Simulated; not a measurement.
# Li2Zn2P2, a composed functional: a self-consistent calculation at fixed positions

Program: an electronic-structure code (development build), plane waves with its own PAW datasets. The cell is a known structure type with other elements put in, at an estimated volume, with no exact symmetry. It was generated, and needn't be a real material.

## Input

Lengths are in Å, energies in eV and positions fractional. Keys for the starting density, mixing and convergence are left out.

```yaml
crystal:
  lattice:
    - [-2.81559886, 5.53414629, 2.84377475]
    - [2.84480132, 0.0321503, 2.80867763]
    - [2.91880564, 2.83960456, -0.04185503]
  atoms:
    - { symbol: Li, position: [0.389825, 0.131991, 0.710425] }
    - { symbol: Li, position: [0.884632, 0.631392, 0.760809] }
    - { symbol: Zn, position: [0.169612, 0.347787, 0.211973] }
    - { symbol: Zn, position: [0.616094, 0.851058, 0.23136] }
    - { symbol: P, position: [0.02188, 0.013187, 0.943528] }
    - { symbol: P, position: [0.512386, 0.525735, 0.020631] }
kpoints:
  mp_grid: { grid: [3, 5, 5], shift: [0.5, 0.5, 0.5] }
magnetization:
  spin_polarized: false
scf:
  occupations: { method: fermi_dirac, width: 0.0658 }
  lower_state_search: "off"
hamiltonian:
  pseudopotentials: { kind: paw }
  xc:
    exchange: { pbe: { weight: 1.0, kappa: 0.922, mu: 0.2239 } }
    correlation: lda
basis:
  ecutwfc: 420
```

## Result

- Free energy: -8674.3471 eV per cell, -1445.7245 eV per atom (its zero depends on the PAW datasets)
- Energy extrapolated to zero smearing: -8674.3471 eV per cell
- Valence electrons: 40
- k-points at the start of the run: 38
- Spin: not polarised

Electrons near each atom are the smooth valence density's integral over a sphere (radii in Å: Li 1.40, Zn 1.40, P 1.39). The spheres may overlap, only waves up to 11 Å⁻¹ are summed, and the values aren't ionic charges.

| Atom | Electrons |
|---|---|
| Li 1 | 3.19 |
| Li 2 | 3.00 |
| Zn 3 | 11.48 |
| Zn 4 | 11.51 |
| P 5 | 4.70 |
| P 6 | 5.03 |

Long-wave Fourier components of the smooth valence density, as the integral over the cell of the density times exp(-iG·r), in electrons:

| h k l | d, Å | Re | Im |
|---|---|---|---|
| 1 0 0 | 6.505 | -2.87 | -2.48 |
| 0 1 1 | 3.460 | -1.03 | 0.70 |
| 1 0 1 | 3.425 | -1.05 | 2.73 |
| 0 1 0 | 3.401 | 0.15 | 0.06 |
| 0 0 1 | 3.340 | 7.33 | -13.1 |
| 1 1 1 | 3.276 | 0.31 | 12.7 |
| 2 0 0 | 3.252 | 1.24 | -13.3 |
| 1 -1 0 | 3.227 | 8.87 | 12.8 |
| 1 -1 -1 | 2.873 | -14.7 | 7.14 |
| 1 1 0 | 2.838 | -16.5 | -1.14 |
| 2 0 1 | 2.794 | -16.0 | 0.62 |
| 1 0 -1 | 2.660 | 2.04 | -3.55 |
| 2 1 1 | 2.581 | 2.89 | -2.21 |
| 2 -1 0 | 2.558 | 2.04 | -5.02 |

This state isn't known to be the ground state.
